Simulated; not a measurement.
# GaNb4S8, PBE: a self-consistent calculation at fixed positions

Program: an electronic-structure code (development build), plane waves with its own PAW datasets. The cell is strained, with displaced atoms. It was generated, and needn't be a real material.

## Input

Lengths are in Å, energies in eV and positions fractional. Keys for the starting density, mixing and convergence are left out.

```yaml
crystal:
  lattice:
    - [0.050486, 5.226091, 5.281709]
    - [4.849272, 0.241934, 5.090261]
    - [5.095454, 5.280825, -0.004248]
  atoms:
    - { symbol: Ga, position: [0.99764, 0.994416, 0.991429] }
    - { symbol: Nb, position: [0.58675, 0.599648, 0.634045] }
    - { symbol: Nb, position: [0.179208, 0.594441, 0.625379] }
    - { symbol: Nb, position: [0.609783, 0.612012, 0.188324] }
    - { symbol: Nb, position: [0.617762, 0.173639, 0.612095] }
    - { symbol: S, position: [0.356061, 0.377898, 0.365625] }
    - { symbol: S, position: [0.908689, 0.335658, 0.373424] }
    - { symbol: S, position: [0.354784, 0.372639, 0.931475] }
    - { symbol: S, position: [0.381379, 0.889545, 0.356432] }
    - { symbol: S, position: [0.847543, 0.882552, 0.878079] }
    - { symbol: S, position: [0.395835, 0.854734, 0.882405] }
    - { symbol: S, position: [0.831968, 0.873846, 0.397272] }
    - { symbol: S, position: [0.880695, 0.396124, 0.857568] }
kpoints:
  mp_grid: { grid: [3, 3, 3], shift: [0.0, 0.5, 0.0] }
magnetization:
  spin_polarized: false
scf:
  occupations: { method: fermi_dirac }
  lower_state_search: "off"
hamiltonian:
  pseudopotentials: { kind: paw }
  xc: pbe
basis:
  ecutwfc: 420
```

## Result

- Free energy: -29220.4712 eV per cell, -2247.7286 eV per atom (its zero depends on the PAW datasets)
- Energy extrapolated to zero smearing: -29220.3614 eV per cell
- Valence electrons: 113
- k-points at the start of the run: 14
- Spin: not polarised

Electrons near each atom are the smooth valence density's integral over a sphere (radii in Å: Ga 1.40, Nb 1.40, S 1.32). The spheres may overlap, only waves up to 11 Å⁻¹ are summed, and the values aren't ionic charges.

| Atom | Electrons |
|---|---|
| Ga 1 | 12.17 |
| Nb 2 | 11.30 |
| Nb 3 | 11.24 |
| Nb 4 | 11.40 |
| Nb 5 | 11.32 |
| S 6 | 5.33 |
| S 7 | 5.38 |
| S 8 | 5.36 |
| S 9 | 5.55 |
| S 10 | 5.46 |
| S 11 | 5.39 |
| S 12 | 5.34 |
| S 13 | 5.41 |

Long-wave Fourier components of the smooth valence density, as the integral over the cell of the density times exp(-iG·r), in electrons:

| h k l | d, Å | Re | Im |
|---|---|---|---|
| 0 0 1 | 5.994 | -6.41 | 11.8 |
| 1 1 1 | 5.979 | -9.57 | -6.37 |
| 1 0 0 | 5.896 | -9.82 | 10.2 |
| 0 1 0 | 5.610 | -8.61 | 9.42 |
| 1 1 0 | 5.182 | 16.9 | 0.95 |
| 1 0 1 | 5.123 | 16.4 | 0.00 |
| 0 1 1 | 4.938 | 15.8 | 0.56 |
| 2 1 1 | 3.715 | 12.1 | -1.78 |
| 1 1 2 | 3.667 | 12.0 | 3.15 |
| 1 0 -1 | 3.649 | 11.5 | -1.57 |
| 0 1 -1 | 3.576 | 11.1 | 3.25 |
| 1 2 1 | 3.505 | 11.3 | 1.81 |
| 1 -1 0 | 3.453 | 11.3 | 6.02 |
| 2 1 0 | 3.159 | 13.8 | 11.1 |

This state isn't known to be the ground state.
